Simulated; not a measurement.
# RuF6Sr, PBE: a self-consistent calculation at fixed positions

Program: an electronic-structure code (development build), plane waves with its own PAW datasets. The cell is disordered. It was generated, and needn't be a real material.

## Input

Lengths are in Å, energies in eV and positions fractional. Keys for the starting density, mixing and convergence are left out.

```yaml
crystal:
  lattice:
    - [5.006354, -0.404612, 0.362383]
    - [0.307161, 5.040511, -0.694909]
    - [-0.543816, -0.798949, 5.069786]
  atoms:
    - { symbol: Ru, position: [0.757861, 0.080944, 0.247969] }
    - { symbol: F, position: [0.311108, 0.203581, 0.702369] }
    - { symbol: F, position: [0.858962, 0.577393, 0.065987] }
    - { symbol: F, position: [0.80385, 0.739786, 0.734078] }
    - { symbol: F, position: [0.527369, 0.508026, 0.892854] }
    - { symbol: F, position: [0.995778, 0.078124, 0.822307] }
    - { symbol: F, position: [0.923725, 0.385564, 0.704823] }
    - { symbol: Sr, position: [0.308068, 0.621811, 0.423448] }
kpoints:
  mp_grid: { grid: [4, 4, 4], shift: [0.5, 0.0, 0.5] }
magnetization:
  spin_polarized: false
scf:
  occupations: { method: fermi_dirac }
  lower_state_search: "off"
hamiltonian:
  pseudopotentials: { kind: paw }
  xc: pbe
basis:
  ecutwfc: 420
```

## Result

- Free energy: -14258.1181 eV per cell, -1782.2648 eV per atom (its zero depends on the PAW datasets)
- Energy extrapolated to zero smearing: -14257.8826 eV per cell
- Valence electrons: 68
- k-points at the start of the run: 32
- Spin: not polarised

Electrons near each atom are the smooth valence density's integral over a sphere (radii in Å: Ru 1.40, F 0.96, Sr 1.40). The spheres may overlap, only waves up to 11 Å⁻¹ are summed, and the values aren't ionic charges.

| Atom | Electrons |
|---|---|
| Ru 1 | 14.36 |
| F 2 | 6.55 |
| F 3 | 6.57 |
| F 4 | 6.55 |
| F 5 | 6.55 |
| F 6 | 6.52 |
| F 7 | 6.53 |
| Sr 8 | 7.86 |

Long-wave Fourier components of the smooth valence density, as its integral over the cell times exp(-iG·r), in electrons:

| h k l | d, Å | Re | Im |
|---|---|---|---|
| 1 0 0 | 5.031 | 7.68 | 15.7 |
| 0 0 1 | 4.932 | 3.37 | 9.71 |
| 0 1 0 | 4.870 | -3.56 | -5.11 |
| 0 1 -1 | 4.124 | -5.70 | 8.24 |
| 1 0 -1 | 3.579 | -4.65 | 4.73 |
| 1 -1 0 | 3.566 | 7.04 | 6.68 |
| 1 0 1 | 3.467 | 8.78 | 14.9 |
| 1 1 0 | 3.436 | 2.45 | 2.00 |
| 1 -1 1 | 3.198 | 17.9 | 10.3 |
| 1 1 -1 | 3.182 | -13.8 | 5.40 |
| 0 1 1 | 3.046 | 0.15 | -6.36 |
| 1 -1 -1 | 2.657 | -3.45 | -21.9 |
| 1 1 1 | 2.558 | 13.3 | -12.1 |
| 0 1 -2 | 2.519 | -10.7 | 9.30 |

This state isn't known to be the ground state.
